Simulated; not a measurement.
# F8Na2Au2, PBE: a self-consistent calculation at fixed positions

Program: an electronic-structure code (development build), plane waves with its own PAW datasets. The cell is strained, with displaced atoms. It was generated, and needn't be a real material.

## Input

Lengths are in Å, energies in eV and positions fractional. Keys for the starting density, mixing and convergence are left out.

```yaml
crystal:
  lattice:
    - [0.057909, 5.557389, -0.063971]
    - [5.699918, 0.057909, 0.041215]
    - [2.840586, 2.86714, -5.212098]
  atoms:
    - { symbol: F, position: [0.826868, 0.305433, 0.722498] }
    - { symbol: F, position: [0.349896, 0.493503, 0.711787] }
    - { symbol: F, position: [0.42924, 0.950923, 0.749051] }
    - { symbol: F, position: [0.979353, 0.8354, 0.74149] }
    - { symbol: F, position: [0.703985, 0.536641, 0.284458] }
    - { symbol: F, position: [0.16092, 0.68959, 0.275036] }
    - { symbol: F, position: [0.030281, 0.191918, 0.279557] }
    - { symbol: F, position: [0.52742, 0.045875, 0.271995] }
    - { symbol: Na, position: [0.245319, 0.276612, 0.488125] }
    - { symbol: Na, position: [0.766483, 0.732846, 0.491415] }
    - { symbol: Au, position: [0.524983, 0.025576, 0.988013] }
    - { symbol: Au, position: [0.961861, 0.489879, 0.03841] }
kpoints:
  mp_grid: { grid: [4, 4, 4], shift: [0.0, 0.0, 0.5] }
magnetization:
  spin_polarized: false
scf:
  occupations: { method: fermi_dirac }
  lower_state_search: "off"
hamiltonian:
  pseudopotentials: { kind: paw }
  xc: pbe
basis:
  ecutwfc: 420
```

## Result

- Free energy: -35734.4166 eV per cell, -2977.8681 eV per atom (its zero depends on the PAW datasets)
- Energy extrapolated to zero smearing: -35734.4163 eV per cell
- Valence electrons: 112
- k-points at the start of the run: 32
- Spin: not polarised

Electrons near each atom are the smooth valence density's integral over a sphere (radii in Å: F 0.96, Na 1.40, Au 1.40). The spheres may overlap, only waves up to 11 Å⁻¹ are summed, and the values aren't ionic charges.

| Atom | Electrons |
|---|---|
| F 1 | 6.73 |
| F 2 | 6.62 |
| F 3 | 6.62 |
| F 4 | 6.64 |
| F 5 | 6.85 |
| F 6 | 6.64 |
| F 7 | 6.69 |
| F 8 | 6.69 |
| Na 9 | 8.37 |
| Na 10 | 8.47 |
| Au 11 | 17.97 |
| Au 12 | 18.29 |

Long-wave Fourier components of the smooth valence density, as the integral over the cell of the density times exp(-iG·r), in electrons:

| h k l | d, Å | Re | Im |
|---|---|---|---|
| 0 0 1 | 5.199 | 7.58 | -3.34 |
| 0 1 0 | 5.029 | -1.67 | -2.53 |
| 0 1 1 | 4.966 | 2.65 | 3.44 |
| 1 0 1 | 4.948 | 0.43 | -0.71 |
| 1 0 0 | 4.853 | 2.10 | 4.97 |
| 1 1 1 | 4.020 | -20.9 | 8.76 |
| 1 -1 0 | 3.937 | -23.5 | -4.46 |
| 1 1 2 | 3.190 | -37.9 | 2.50 |
| 1 -1 1 | 3.180 | -38.5 | -0.22 |
| 1 1 0 | 3.171 | -31.8 | -1.03 |
| 1 -1 -1 | 3.099 | -33.8 | -4.81 |
| 0 1 -1 | 2.981 | 5.37 | -6.52 |
| 1 0 2 | 2.972 | -1.33 | -0.95 |
| 0 1 2 | 2.942 | -3.17 | 5.43 |

This state isn't known to be the ground state.
